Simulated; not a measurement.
# Pd4As4Se4, r2SCAN +U: a self-consistent calculation at fixed positions

Program: an electronic-structure code (development build), plane waves with its own PAW datasets. The cell is strained, with displaced atoms. It was generated, and needn't be a real material.

## Input

Lengths are in Å, energies in eV and positions fractional. Keys for the starting density, mixing and convergence are left out.

```yaml
crystal:
  lattice:
    - [6.226669, 0.004544, -0.039274]
    - [0.004544, 6.067558, 0.058778]
    - [-0.039274, 0.058778, 6.105926]
  atoms:
    - { symbol: Pd, position: [0.994176, 0.009062, 0.994939] }
    - { symbol: Pd, position: [0.510846, 0.011437, 0.496749] }
    - { symbol: Pd, position: [0.495878, 0.503343, 0.00961] }
    - { symbol: Pd, position: [0.01799, 0.494876, 0.504124] }
    - { symbol: As, position: [0.611196, 0.611757, 0.613078] }
    - { symbol: As, position: [0.891429, 0.383027, 0.127831] }
    - { symbol: As, position: [0.112316, 0.894554, 0.392793] }
    - { symbol: As, position: [0.380511, 0.120833, 0.882388] }
    - { symbol: Se, position: [0.381975, 0.384007, 0.383686] }
    - { symbol: Se, position: [0.117634, 0.61342, 0.875774] }
    - { symbol: Se, position: [0.885227, 0.126197, 0.62772] }
    - { symbol: Se, position: [0.613106, 0.901772, 0.116161] }
kpoints:
  mp_grid: { grid: [3, 3, 3], shift: [0.5, 0.5, 0.5] }
magnetization:
  spin_polarized: false
scf:
  occupations: { method: fermi_dirac }
  lower_state_search: "off"
hamiltonian:
  pseudopotentials: { kind: paw }
  xc: r2scan
  hubbard:
    projectors: all-electron-ortho-atomic
    sites: [{ species: As, l: p, u_eff: 4.41 }]
basis:
  ecutwfc: 500
```

## Result

- Free energy: -69305.4434 eV per cell, -5775.4536 eV per atom (its zero depends on the PAW datasets)
- Energy extrapolated to zero smearing: -69305.3100 eV per cell
- Valence electrons: 196
- k-points at the start of the run: 14
- Spin: not polarised

Electrons near each atom are the smooth valence density's integral over a sphere (radii in Å: Pd 1.40, As 1.40, Se 1.40). The spheres may overlap, only waves up to 11 Å⁻¹ are summed, and the values aren't ionic charges.

| Atom | Electrons |
|---|---|
| Pd 1 | 17.43 |
| Pd 2 | 17.42 |
| Pd 3 | 17.38 |
| Pd 4 | 17.47 |
| As 5 | 14.00 |
| As 6 | 14.03 |
| As 7 | 14.00 |
| As 8 | 14.05 |
| Se 9 | 15.20 |
| Se 10 | 15.10 |
| Se 11 | 15.18 |
| Se 12 | 15.12 |

Eigenvalues of the Hubbard occupation matrices (for one spin):

- As 5 4p: 0.41 0.67 0.68
- As 6 4p: 0.40 0.67 0.68
- As 7 4p: 0.40 0.67 0.68
- As 8 4p: 0.42 0.66 0.68

Long-wave Fourier components of the smooth valence density, as the integral over the cell of the density times exp(-iG·r), in electrons:

| h k l | d, Å | Re | Im |
|---|---|---|---|
| 1 0 0 | 6.226 | 0.38 | -1.83 |
| 0 0 1 | 6.105 | -1.19 | 0.67 |
| 0 1 0 | 6.067 | 0.27 | -5.61 |
| 1 0 -1 | 4.387 | -1.18 | -3.32 |
| 1 1 0 | 4.349 | 0.14 | 4.75 |
| 0 1 1 | 4.345 | 0.89 | 2.02 |
| 1 -1 0 | 4.341 | -0.60 | 6.88 |
| 1 0 1 | 4.332 | 0.61 | 5.11 |
| 0 1 -1 | 4.262 | 2.32 | 1.84 |
| 1 -1 -1 | 3.577 | 13.8 | 2.34 |
| 1 1 1 | 3.550 | 13.5 | 1.50 |
| 1 1 -1 | 3.534 | 13.7 | -3.38 |
| 1 -1 1 | 3.501 | 13.7 | -0.04 |
| 2 0 0 | 3.113 | 58.6 | -2.77 |

This state isn't known to be the ground state.
